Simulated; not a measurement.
# Fe2P2, r2SCAN: a self-consistent calculation at fixed positions

Program: an electronic-structure code (development build), plane waves with its own PAW datasets. The cell is a known structure type with other elements put in, at an estimated volume. It was generated, and needn't be a real material.

## Input

Lengths are in Å, energies in eV and positions fractional. Keys for the starting density, mixing and convergence are left out.

```yaml
crystal:
  lattice:
    - [4.99447847, 2.49723924, 2.49723924]
    - [2.49723924, 4.99447847, 2.49723924]
    - [2.49723924, 2.49723924, 4.99447847]
  atoms:
    - { symbol: Fe, position: [0.0, 0.0, 0.0], spin: 5.0 }
    - { symbol: Fe, position: [0.5, 0.5, 0.5], spin: -5.0 }
    - { symbol: P, position: [0.25, 0.25, 0.25] }
    - { symbol: P, position: [0.75, 0.75, 0.75] }
kpoints:
  mp_grid: { grid: [6, 6, 6], shift: [0.5, 0.5, 0.5] }
magnetization:
  spin_polarized: true
scf:
  occupations: { method: fermi_dirac }
hamiltonian:
  pseudopotentials: { kind: paw }
  xc: r2scan
basis:
  ecutwfc: 500
```

## Result

- Free energy: -10489.6889 eV per cell, -2622.4222 eV per atom (its zero depends on the PAW datasets)
- Energy extrapolated to zero smearing: -10489.6439 eV per cell
- Valence electrons: 42
- k-points at the start of the run: 28
- Spin: collinear
- Total spin moment of the cell: about 0.0 μB

Electrons near each atom are the smooth valence density's integral over a sphere (radii in Å: Fe 1.40, P 1.39). The spheres may overlap, only waves up to 11 Å⁻¹ are summed, and the values aren't ionic charges. The spin moments are the program's own, from other spheres that don't overlap.

| Atom | Electrons | Spin moment, μB |
|---|---|---|
| Fe 1 | 15.39 | 3.26 |
| Fe 2 | 15.39 | -3.26 |
| P 3 | 4.67 | 0.00 |
| P 4 | 4.67 | 0.00 |

Long-wave Fourier components of the smooth valence density, as its integral over the cell times exp(-iG·r), in electrons:

| h k l | d, Å | Re | Im |
|---|---|---|---|
| 2 2 2 | 2.884 | 18.8 | 0.00 |
| 0 1 1 | 2.884 | 18.9 | 0.00 |
| 1 1 0 | 2.884 | 18.9 | 0.00 |
| 1 0 1 | 2.884 | 18.9 | 0.00 |
| 1 1 2 | 2.497 | 22.2 | 0.00 |
| 1 2 1 | 2.497 | 22.2 | 0.00 |
| 2 1 1 | 2.497 | 22.2 | 0.00 |
| 2 3 3 | 1.766 | 14.7 | 0.00 |
| 3 3 2 | 1.766 | 14.7 | 0.00 |
| 3 2 3 | 1.766 | 14.7 | 0.00 |
| 1 0 -1 | 1.766 | 14.8 | 0.00 |
| 1 -1 0 | 1.766 | 14.8 | 0.00 |
| 0 1 -1 | 1.766 | 14.8 | 0.00 |
| 3 3 4 | 1.506 | 12.5 | 0.00 |

This state isn't known to be the ground state.
